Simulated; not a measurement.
# CuO2Ca2Br2, BLYP with spin-orbit coupling: a self-consistent calculation at fixed positions

Program: an electronic-structure code (development build), plane waves with its own PAW datasets. The cell is strained, with displaced atoms. It was generated, and needn't be a real material.

## Input

Lengths are in Å, energies in eV and positions fractional. Keys for the starting density, mixing and convergence are left out.

```yaml
crystal:
  lattice:
    - [0.014242, 3.833447, -0.00864]
    - [3.739952, 0.014242, 0.035387]
    - [1.79827, 1.943091, -8.676815]
  atoms:
    - { symbol: Cu, position: [0.002117, 0.0354, 0.000261], spin: 1, spin_axis: [0.19823, 0.21419, -0.95647] }
    - { symbol: O, position: [0.423062, 0.994179, 0.031651] }
    - { symbol: O, position: [0.000939, 0.478817, 0.986349] }
    - { symbol: Ca, position: [0.389312, 0.40719, 0.186818] }
    - { symbol: Ca, position: [0.597337, 0.623919, 0.810181] }
    - { symbol: Br, position: [0.178167, 0.175526, 0.645648] }
    - { symbol: Br, position: [0.794132, 0.809336, 0.311763] }
kpoints:
  mp_grid: { grid: [5, 5, 2], shift: [0.5, 0.0, 0.0] }
magnetization:
  noncollinear: true
  spin_orbit: true
scf:
  occupations: { method: fermi_dirac }
hamiltonian:
  pseudopotentials: { kind: paw_fr }
  xc: blyp
basis:
  ecutwfc: 420
```

## Result

- Free energy: -17015.7255 eV per cell, -2430.8179 eV per atom (its zero depends on the PAW datasets)
- Energy extrapolated to zero smearing: -17015.7095 eV per cell
- Valence electrons: 65
- k-points at the start of the run: 50
- Spin: spinor wavefunctions, with every site's spin moment under 0.01 μB

Electrons near each atom are the smooth valence density's integral over a sphere (radii in Å: Cu 1.40, O 0.95, Ca 1.40, Br 1.40). The spheres may overlap, only waves up to 11 Å⁻¹ are summed, and the values aren't ionic charges.

| Atom | Electrons |
|---|---|
| Cu 1 | 20.27 |
| O 2 | 5.80 |
| O 3 | 5.85 |
| Ca 4 | 8.64 |
| Ca 5 | 8.48 |
| Br 6 | 6.16 |
| Br 7 | 6.25 |

Long-wave Fourier components of the smooth valence density, as its integral over the cell times exp(-iG·r), in electrons:

| h k l | d, Å | Re | Im |
|---|---|---|---|
| 0 0 1 | 8.689 | 30.4 | -1.50 |
| 0 0 2 | 4.345 | 11.9 | -2.66 |
| 1 0 1 | 3.747 | 9.55 | -0.66 |
| 1 0 0 | 3.740 | 8.70 | -2.81 |
| 0 1 0 | 3.670 | 8.41 | -2.75 |
| 0 1 1 | 3.642 | 8.47 | -3.52 |
| 1 0 2 | 3.204 | 10.4 | -1.90 |
| 1 0 -1 | 3.190 | 12.5 | -3.30 |
| 0 1 -1 | 3.169 | 11.3 | -2.23 |
| 0 1 2 | 3.115 | 9.61 | -8.35 |
| 0 0 3 | 2.896 | 17.0 | 0.43 |
| 1 1 1 | 2.687 | 19.6 | -4.73 |
| 1 -1 0 | 2.667 | 20.0 | 3.21 |
| 1 0 3 | 2.581 | 24.1 | 2.62 |

This state isn't known to be the ground state.
